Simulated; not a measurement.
# Ge2Bi2, r2SCAN: a self-consistent calculation at fixed positions

Program: an electronic-structure code (development build), plane waves with its own PAW datasets. The cell is a known structure type with other elements put in, at an estimated volume. It was generated, and needn't be a real material.

## Input

Lengths are in Å, energies in eV and positions fractional. Keys for the starting density, mixing and convergence are left out.

```yaml
crystal:
  lattice:
    - [2.107892, 3.650971, 0.0]
    - [-2.107892, 3.650971, 0.0]
    - [0.0, 0.0, 5.657394]
  atoms:
    - { symbol: Ge, position: [0.0, 0.0, 0.0] }
    - { symbol: Ge, position: [0.0, 0.0, 0.5] }
    - { symbol: Bi, position: [0.33333, 0.33334, 0.25] }
    - { symbol: Bi, position: [0.66666, 0.66667, 0.75] }
kpoints:
  mp_grid: { grid: [5, 5, 3], shift: [0.0, 0.0, 0.5] }
magnetization:
  spin_polarized: false
scf:
  occupations: { method: gaussian, width: 0.0214 }
  lower_state_search: "off"
hamiltonian:
  pseudopotentials: { kind: paw }
  xc: r2scan
basis:
  ecutwfc: 500
```

## Result

- Free energy: -33425.0737 eV per cell, -8356.2684 eV per atom (its zero depends on the PAW datasets)
- Energy extrapolated to zero smearing: -33425.0733 eV per cell
- Valence electrons: 58
- k-points at the start of the run: 10
- Spin: not polarised

Electrons near each atom are the smooth valence density's integral over a sphere (radii in Å: Ge 1.40, Bi 1.40). The spheres may overlap, only waves up to 11 Å⁻¹ are summed, and the values aren't ionic charges.

| Atom | Electrons |
|---|---|
| Ge 1 | 13.13 |
| Ge 2 | 13.13 |
| Bi 3 | 12.96 |
| Bi 4 | 12.96 |

Long-wave Fourier components of the smooth valence density, as its integral over the cell times exp(-iG·r), in electrons:

| h k l | d, Å | Re | Im |
|---|---|---|---|
| 0 1 0 | 3.651 | 12.0 | 0.00 |
| 1 0 0 | 3.651 | 12.0 | 0.00 |
| 1 1 0 | 3.651 | 12.0 | 0.00 |
| 0 1 1 | 3.068 | -14.1 | 0.00 |
| 0 1 -1 | 3.068 | 14.1 | 0.00 |
| 1 0 1 | 3.068 | -14.1 | 0.00 |
| 1 0 -1 | 3.068 | 14.1 | 0.00 |
| 1 1 1 | 3.068 | 14.1 | 0.00 |
| 1 1 -1 | 3.068 | -14.1 | 0.00 |
| 0 0 2 | 2.829 | 4.02 | 0.00 |
| 0 1 2 | 2.236 | 21.2 | 0.00 |
| 0 1 -2 | 2.236 | 21.2 | 0.00 |
| 1 0 2 | 2.236 | 21.2 | 0.00 |
| 1 0 -2 | 2.236 | 21.2 | 0.00 |

This state isn't known to be the ground state.
